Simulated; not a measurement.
# La2S2F2, PBE: a self-consistent calculation at fixed positions

Program: an electronic-structure code (development build), plane waves with its own PAW datasets. The cell is strained, with displaced atoms. It was generated, and needn't be a real material.

## Input

Lengths are in Å, energies in eV and positions fractional. Keys for the starting density, mixing and convergence are left out.

```yaml
crystal:
  lattice:
    - [4.014668, 0.091746, 0.012586]
    - [0.091746, 3.980319, -0.03193]
    - [0.0218, -0.055305, 6.815947]
  atoms:
    - { symbol: La, position: [0.232396, 0.212425, 0.2417] }
    - { symbol: La, position: [0.748589, 0.740242, 0.75747] }
    - { symbol: S, position: [0.185005, 0.28221, 0.640178] }
    - { symbol: S, position: [0.707242, 0.706977, 0.356998] }
    - { symbol: F, position: [0.742071, 0.233815, 0.988443] }
    - { symbol: F, position: [0.199095, 0.68884, 0.979231] }
kpoints:
  mp_grid: { grid: [5, 5, 3], shift: [0.0, 0.5, 0.5] }
magnetization:
  spin_polarized: false
scf:
  occupations: { method: fermi_dirac }
  lower_state_search: "off"
hamiltonian:
  pseudopotentials: { kind: paw }
  xc: pbe
basis:
  ecutwfc: 420
```

## Result

- Free energy: -15933.2475 eV per cell, -2655.5413 eV per atom (its zero depends on the PAW datasets)
- Energy extrapolated to zero smearing: -15933.2475 eV per cell
- Valence electrons: 48
- k-points at the start of the run: 38
- Spin: not polarised

Electrons near each atom are the smooth valence density's integral over a sphere (radii in Å: La 1.40, S 1.32, F 0.96). The spheres may overlap, only waves up to 11 Å⁻¹ are summed, and the values aren't ionic charges.

| Atom | Electrons |
|---|---|
| La 1 | 8.18 |
| La 2 | 8.27 |
| S 3 | 5.53 |
| S 4 | 5.49 |
| F 5 | 6.72 |
| F 6 | 6.72 |

Long-wave Fourier components of the smooth valence density, as its integral over the cell times exp(-iG·r), in electrons:

| h k l | d, Å | Re | Im |
|---|---|---|---|
| 0 0 1 | 6.815 | 7.58 | 1.34 |
| 1 0 0 | 4.011 | 2.77 | 0.55 |
| 0 1 0 | 3.977 | -2.51 | -0.32 |
| 1 0 1 | 3.467 | -3.45 | 1.65 |
| 0 1 -1 | 3.459 | 4.45 | 1.18 |
| 1 0 -1 | 3.447 | 5.95 | -1.11 |
| 0 1 1 | 3.411 | -5.48 | -1.87 |
| 0 0 2 | 3.408 | 0.32 | 2.27 |
| 1 1 0 | 2.891 | -2.63 | 0.90 |
| 1 -1 0 | 2.761 | 0.65 | 1.36 |
| 1 1 -1 | 2.668 | 13.0 | 4.51 |
| 1 1 1 | 2.655 | 9.23 | 5.47 |
| 0 1 -2 | 2.609 | 3.28 | -0.01 |
| 1 0 2 | 2.606 | -2.85 | -0.79 |

This state isn't known to be the ground state.
